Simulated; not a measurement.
# Cu2Ga2S4, r2SCAN: a self-consistent calculation at fixed positions

Program: an electronic-structure code (development build), plane waves with its own PAW datasets. The cell matches entry 9009886 of the Crystallography Open Database, at 0.963 times its volume per atom.

## Input

Lengths are in Å, energies in eV and positions fractional. Keys for the starting density, mixing and convergence are left out.

```yaml
crystal:
  lattice:
    - [-2.64042381, 2.64042381, 5.1719599]
    - [2.64042381, -2.64042381, 5.1719599]
    - [2.64042381, 2.64042381, -5.1719599]
  atoms:
    - { symbol: Cu, position: [0.0, 0.0, 0.0] }
    - { symbol: Cu, position: [0.75, 0.25, 0.5] }
    - { symbol: Ga, position: [0.5, 0.5, 0.0] }
    - { symbol: Ga, position: [0.25, 0.75, 0.5] }
    - { symbol: S, position: [0.375, 0.37885, 0.50385] }
    - { symbol: S, position: [0.62115, 0.125, 0.99615] }
    - { symbol: S, position: [0.875, 0.87115, 0.49615] }
    - { symbol: S, position: [0.12885, 0.625, 0.00385] }
kpoints:
  mp_grid: { grid: [4, 4, 5], shift: [0.5, 0.5, 0.0] }
magnetization:
  spin_polarized: false
scf:
  occupations: { method: fermi_dirac }
hamiltonian:
  pseudopotentials: { kind: paw }
  xc: r2scan
basis:
  ecutwfc: 500
```

## Result

- Free energy: -24471.9195 eV per cell, -3058.9899 eV per atom (its zero depends on the PAW datasets)
- Energy extrapolated to zero smearing: -24471.9195 eV per cell
- Valence electrons: 88
- k-points at the start of the run: 26
- Spin: not polarised

Electrons near each atom are the smooth valence density's integral over a sphere (radii in Å: Cu 1.40, Ga 1.40, S 1.32). The spheres may overlap, only waves up to 11 Å⁻¹ are summed, and the values aren't ionic charges.

| Atom | Electrons |
|---|---|
| Cu 1 | 18.92 |
| Cu 2 | 18.92 |
| Ga 3 | 12.50 |
| Ga 4 | 12.50 |
| S 5 | 5.56 |
| S 6 | 5.56 |
| S 7 | 5.56 |
| S 8 | 5.56 |

Long-wave Fourier components of the smooth valence density, as its integral over the cell times exp(-iG·r), in electrons:

| h k l | d, Å | Re | Im |
|---|---|---|---|
| 0 1 0 | 4.703 | 5.88 | -5.88 |
| 0 1 -1 | 4.703 | 5.88 | 5.88 |
| 1 0 0 | 4.703 | 5.88 | 5.88 |
| 1 0 -1 | 4.703 | 5.88 | -5.88 |
| 0 2 -1 | 3.027 | 47.5 | -10.7 |
| 1 1 0 | 3.027 | 47.5 | 10.7 |
| 1 1 -2 | 3.027 | 47.5 | 10.7 |
| 2 0 -1 | 3.027 | 47.5 | -10.7 |
| 1 2 -1 | 2.887 | 5.65 | 5.65 |
| 1 2 -2 | 2.887 | 5.65 | -5.65 |
| 2 1 -1 | 2.887 | 5.65 | -5.65 |
| 2 1 -2 | 2.887 | 5.65 | 5.65 |
| 1 -1 1 | 2.640 | 36.1 | 0.00 |
| 1 -1 -1 | 2.640 | 36.1 | 0.00 |

This state isn't known to be the ground state.
